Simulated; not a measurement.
# ThS, r2SCAN: a self-consistent calculation at fixed positions

Program: an electronic-structure code (development build), plane waves with its own PAW datasets. The cell matches entry 9008744 of the Crystallography Open Database, at 1.007 times its volume per atom.

## Input

Lengths are in Å, energies in eV and positions fractional. Keys for the starting density, mixing and convergence are left out.

```yaml
crystal:
  lattice:
    - [0.0, 2.84734372, 2.84734372]
    - [2.84734372, 0.0, 2.84734372]
    - [2.84734372, 2.84734372, 0.0]
  atoms:
    - { symbol: Th, position: [0.0, 0.0, 0.0] }
    - { symbol: S, position: [0.5, 0.5, 0.5] }
kpoints:
  mp_grid: { grid: [6, 6, 6], shift: [0.0, 0.0, 0.0] }
magnetization:
  spin_polarized: false
scf:
  occupations: { method: cold, width: 0.0441 }
  lower_state_search: "off"
hamiltonian:
  pseudopotentials: { kind: paw }
  xc: r2scan
basis:
  ecutwfc: 500
```

## Result

- Free energy: -14154.3856 eV per cell, -7077.1928 eV per atom (its zero depends on the PAW datasets)
- Energy extrapolated to zero smearing: -14154.3845 eV per cell
- Valence electrons: 18
- k-points at the start of the run: 16
- Spin: not polarised

Electrons near each atom are the smooth valence density's integral over a sphere (radii in Å: Th 1.40, S 1.32). The spheres may overlap, only waves up to 11 Å⁻¹ are summed, and the values aren't ionic charges.

| Atom | Electrons |
|---|---|
| Th 1 | 8.62 |
| S 2 | 5.64 |

Long-wave Fourier components of the smooth valence density, as its integral over the cell times exp(-iG·r), in electrons:

| h k l | d, Å | Re | Im |
|---|---|---|---|
| 0 0 1 | 3.288 | 1.48 | 0.00 |
| 0 1 0 | 3.288 | 1.48 | 0.00 |
| 1 0 0 | 3.288 | 1.48 | 0.00 |
| 1 1 1 | 3.288 | 1.48 | 0.00 |
| 0 1 1 | 2.847 | 5.77 | 0.00 |
| 1 0 1 | 2.847 | 5.77 | 0.00 |
| 1 1 0 | 2.847 | 5.77 | 0.00 |
| 1 2 1 | 2.013 | 1.94 | 0.00 |
| 2 1 1 | 2.013 | 1.94 | 0.00 |
| 0 1 -1 | 2.013 | 1.94 | 0.00 |
| 1 0 -1 | 2.013 | 1.94 | 0.00 |
| 1 1 2 | 2.013 | 1.94 | 0.00 |
| 1 -1 0 | 2.013 | 1.94 | 0.00 |
| 0 1 2 | 1.717 | 0.06 | 0.00 |

This state isn't known to be the ground state.
